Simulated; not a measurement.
# Mn2VGa, ωPBEh: a self-consistent calculation at fixed positions

Program: an electronic-structure code (development build), plane waves with its own PAW datasets. The cell is strained, with displaced atoms. It was generated, and needn't be a real material.

## Input

Lengths are in Å, energies in eV and positions fractional. Keys for the starting density, mixing and convergence are left out.

```yaml
crystal:
  lattice:
    - [-0.001658, 3.040419, 3.051961]
    - [3.030862, 0.000806, 3.049497]
    - [3.028726, 3.035819, 0.002943]
  atoms:
    - { symbol: Mn, position: [0.24577, 0.277528, 0.233284], spin: 4.5 }
    - { symbol: Mn, position: [0.71888, 0.82145, 0.733082], spin: 4.5 }
    - { symbol: V, position: [0.466192, 0.515701, 0.487598], spin: 2.0 }
    - { symbol: Ga, position: [0.015958, 0.001835, 0.940606] }
kpoints:
  mp_grid: { grid: [5, 5, 5], shift: [0, 0, 0] }
magnetization:
  spin_polarized: true
scf:
  occupations: { method: fermi_dirac }
hamiltonian:
  pseudopotentials: { kind: paw }
  xc: wpbeh
basis:
  ecutwfc: 420
```

## Result

- Free energy: -14493.4896 eV per cell, -3623.3724 eV per atom (its zero depends on the PAW datasets)
- Energy extrapolated to zero smearing: -14493.4654 eV per cell
- Valence electrons: 56
- k-points at the start of the run: 63
- Spin: collinear
- Total spin moment of the cell: about 4.9 μB

Electrons near each atom are the smooth valence density's integral over a sphere (radii in Å: Mn 1.40, V 1.40, Ga 1.40). The spheres may overlap, only waves up to 11 Å⁻¹ are summed, and the values aren't ionic charges. The spin moments are the program's own, from other spheres that don't overlap.

| Atom | Electrons | Spin moment, μB |
|---|---|---|
| Mn 1 | 14.51 | 3.71 |
| Mn 2 | 14.52 | 3.65 |
| V 3 | 12.31 | -2.18 |
| Ga 4 | 12.41 | -0.03 |

Long-wave Fourier components of the smooth valence density, as the integral over the cell of the density times exp(-iG·r), in electrons:

| h k l | d, Å | Re | Im |
|---|---|---|---|
| 1 0 0 | 3.513 | -1.14 | -3.16 |
| 1 1 1 | 3.510 | -0.76 | 0.88 |
| 0 1 0 | 3.509 | 3.64 | -0.18 |
| 0 0 1 | 3.506 | -0.05 | 2.88 |
| 1 1 0 | 3.049 | -2.99 | 4.13 |
| 1 0 1 | 3.038 | -3.44 | 0.42 |
| 0 1 1 | 3.031 | -3.27 | 7.35 |
| 2 1 1 | 2.154 | 29.0 | 3.87 |
| 0 1 -1 | 2.150 | 27.4 | -10.3 |
| 1 2 1 | 2.150 | 27.7 | -3.83 |
| 1 0 -1 | 2.149 | 28.6 | -2.42 |
| 1 -1 0 | 2.147 | 27.4 | 7.63 |
| 1 1 2 | 2.144 | 27.8 | 6.14 |
| 2 1 0 | 1.838 | 1.87 | -3.05 |

This state isn't known to be the ground state.
